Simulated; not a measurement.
# FNa, r2SCAN: a self-consistent calculation at fixed positions

Program: an electronic-structure code (development build), plane waves with its own PAW datasets. The cell is a known structure type with other elements put in, then strained and with its atoms displaced. It was generated, and needn't be a real material.

## Input

Lengths are in Å, energies in eV and positions fractional. Keys for the starting density, mixing and convergence are left out.

```yaml
crystal:
  lattice:
    - [0.016216, 2.549933, 2.524279]
    - [2.515606, 0.025113, 2.515382]
    - [2.508034, 2.533464, 0.032686]
  atoms:
    - { symbol: F, position: [0.455536, 0.517856, 0.468568] }
    - { symbol: Na, position: [0.970112, 0.022937, 0.012947] }
kpoints:
  mp_grid: { grid: [6, 6, 6], shift: [0.5, 0.5, 0.5] }
magnetization:
  spin_polarized: false
scf:
  occupations: { method: fermi_dirac }
  lower_state_search: "off"
hamiltonian:
  pseudopotentials: { kind: paw }
  xc: r2scan
basis:
  ecutwfc: 500
```

## Result

- Free energy: -2301.1288 eV per cell, -1150.5644 eV per atom (its zero depends on the PAW datasets)
- Energy extrapolated to zero smearing: -2301.1288 eV per cell
- Valence electrons: 16
- k-points at the start of the run: 108
- Spin: not polarised

Electrons near each atom are the smooth valence density's integral over a sphere (radii in Å: F 0.96, Na 1.40). The spheres may overlap, only waves up to 11 Å⁻¹ are summed, and the values aren't ionic charges.

| Atom | Electrons |
|---|---|
| F 1 | 6.70 |
| Na 2 | 8.22 |

Long-wave Fourier components of the smooth valence density, as its integral over the cell times exp(-iG·r), in electrons:

| h k l | d, Å | Re | Im |
|---|---|---|---|
| 1 1 1 | 2.929 | 1.45 | -2.23 |
| 1 0 0 | 2.904 | 1.19 | -0.29 |
| 0 1 0 | 2.890 | 1.07 | -0.33 |
| 0 0 1 | 2.879 | 1.19 | -1.61 |
| 1 0 1 | 2.529 | 10.6 | 2.95 |
| 0 1 1 | 2.504 | 10.9 | -0.95 |
| 1 1 0 | 2.503 | 11.0 | 1.10 |
| 2 1 1 | 1.794 | 7.60 | 2.81 |
| 1 1 2 | 1.782 | 7.72 | 1.26 |
| 1 2 1 | 1.779 | 8.08 | -0.02 |
| 1 -1 0 | 1.776 | 7.73 | 2.88 |
| 0 1 -1 | 1.764 | 8.02 | -1.33 |
| 1 0 -1 | 1.762 | 7.99 | 1.55 |
| 2 1 2 | 1.532 | 2.30 | -1.74 |

This state isn't known to be the ground state.
